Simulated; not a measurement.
# CeTe, PBE: a self-consistent calculation at fixed positions

Program: an electronic-structure code (development build), plane waves with its own PAW datasets. The cell is strained, with displaced atoms. It was generated, and needn't be a real material.

## Input

Lengths are in Å, energies in eV and positions fractional. Keys for the starting density, mixing and convergence are left out.

```yaml
crystal:
  lattice:
    - [-0.013611, 3.170007, 3.276936]
    - [3.18054, 0.022757, 3.240568]
    - [3.208309, 3.161408, -0.005013]
  atoms:
    - { symbol: Ce, position: [0.994753, 0.005846, 0.896663] }
    - { symbol: Te, position: [0.479099, 0.524421, 0.476264] }
kpoints:
  mp_grid: { grid: [5, 5, 5], shift: [0.0, 0.0, 0.5] }
magnetization:
  spin_polarized: false
scf:
  occupations: { method: fermi_dirac }
  lower_state_search: "off"
hamiltonian:
  pseudopotentials: { kind: paw }
  xc: pbe
basis:
  ecutwfc: 420
```

## Result

- Free energy: -13557.9536 eV per cell, -6778.9768 eV per atom (its zero depends on the PAW datasets)
- Energy extrapolated to zero smearing: -13557.8152 eV per cell
- Valence electrons: 28
- k-points at the start of the run: 63
- Spin: not polarised

Electrons near each atom are the smooth valence density's integral over a sphere (radii in Å: Ce 1.40, Te 1.40). The spheres may overlap, only waves up to 11 Å⁻¹ are summed, and the values aren't ionic charges.

| Atom | Electrons |
|---|---|
| Ce 1 | 9.37 |
| Te 2 | 14.29 |

Long-wave Fourier components of the smooth valence density, as its integral over the cell times exp(-iG·r), in electrons:

| h k l | d, Å | Re | Im |
|---|---|---|---|
| 1 0 0 | 3.722 | -4.82 | -1.26 |
| 0 0 1 | 3.709 | -6.06 | 2.13 |
| 1 1 1 | 3.702 | -6.07 | 2.35 |
| 0 1 0 | 3.667 | -4.79 | 1.47 |
| 1 1 0 | 3.261 | 15.3 | -0.24 |
| 0 1 1 | 3.201 | 14.0 | 2.88 |
| 1 0 1 | 3.154 | 13.2 | 5.83 |
| 1 0 -1 | 2.299 | 9.25 | -1.62 |
| 2 1 1 | 2.278 | 8.79 | 3.39 |
| 1 2 1 | 2.270 | 9.07 | 1.24 |
| 0 1 -1 | 2.256 | 8.56 | -3.63 |
| 1 1 2 | 2.252 | 7.35 | 4.22 |
| 1 -1 0 | 2.242 | 8.98 | 2.10 |
| 2 1 0 | 1.968 | -4.29 | -0.60 |

This state isn't known to be the ground state.
